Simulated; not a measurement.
# F6Rb2K, a composed functional: a self-consistent calculation at fixed positions

Program: an electronic-structure code (development build), plane waves with its own PAW datasets. The cell is a known structure type with other elements put in, at an estimated volume. It was generated, and needn't be a real material.

## Input

Lengths are in Å, energies in eV and positions fractional. Keys for the starting density, mixing and convergence are left out.

```yaml
crystal:
  lattice:
    - [6.405888, 0.0, 0.0]
    - [-3.202944, 5.547665, 0.0]
    - [0.0, 0.0, 5.012399]
  atoms:
    - { symbol: F, position: [0.167, 0.833, 0.206] }
    - { symbol: F, position: [0.167, 0.334, 0.206] }
    - { symbol: F, position: [0.666, 0.833, 0.206] }
    - { symbol: F, position: [0.833, 0.167, 0.794] }
    - { symbol: F, position: [0.334, 0.167, 0.794] }
    - { symbol: F, position: [0.833, 0.666, 0.794] }
    - { symbol: Rb, position: [0.3333, 0.6667, 0.691] }
    - { symbol: Rb, position: [0.6667, 0.3333, 0.309] }
    - { symbol: K, position: [0.0, 0.0, 0.0] }
kpoints:
  mp_grid: { grid: [3, 3, 4], shift: [0.0, 0.0, 0.0] }
magnetization:
  spin_polarized: false
scf:
  occupations: { method: fermi_dirac }
  lower_state_search: "off"
hamiltonian:
  pseudopotentials: { kind: paw }
  xc:
    exchange: { pbe: { weight: 1.0, kappa: 0.615, mu: 0.1664 } }
    correlation: lyp
basis:
  ecutwfc: 420
```

## Result

- Free energy: -12808.7027 eV per cell, -1423.1892 eV per atom (its zero depends on the PAW datasets)
- Energy extrapolated to zero smearing: -12808.4268 eV per cell
- Valence electrons: 69
- k-points at the start of the run: 14
- Spin: not polarised

Electrons near each atom are the smooth valence density's integral over a sphere (radii in Å: F 0.96, Rb 1.40, K 1.40). The spheres may overlap, only waves up to 11 Å⁻¹ are summed, and the values aren't ionic charges.

| Atom | Electrons |
|---|---|
| F 1 | 6.51 |
| F 2 | 6.51 |
| F 3 | 6.51 |
| F 4 | 6.51 |
| F 5 | 6.51 |
| F 6 | 6.51 |
| Rb 7 | 7.42 |
| Rb 8 | 7.42 |
| K 9 | 8.45 |

Long-wave Fourier components of the smooth valence density, as its integral over the cell times exp(-iG·r), in electrons:

| h k l | d, Å | Re | Im |
|---|---|---|---|
| 0 1 0 | 5.548 | 6.95 | 0.00 |
| 1 0 0 | 5.548 | 6.95 | 0.00 |
| 1 -1 0 | 5.548 | 6.94 | 0.00 |
| 0 0 1 | 5.012 | 12.9 | 0.00 |
| 0 1 1 | 3.719 | 10.9 | 0.00 |
| 0 1 -1 | 3.719 | 7.86 | 0.00 |
| 1 0 1 | 3.719 | 7.86 | 0.00 |
| 1 0 -1 | 3.719 | 10.9 | 0.00 |
| 1 -1 1 | 3.719 | 10.9 | 0.00 |
| 1 -1 -1 | 3.719 | 7.86 | 0.00 |
| 1 1 0 | 3.203 | 3.06 | 0.00 |
| 2 -1 0 | 3.203 | 3.06 | 0.00 |
| 1 -2 0 | 3.203 | 3.06 | 0.00 |
| 0 2 0 | 2.774 | -14.7 | 0.00 |

This state isn't known to be the ground state.
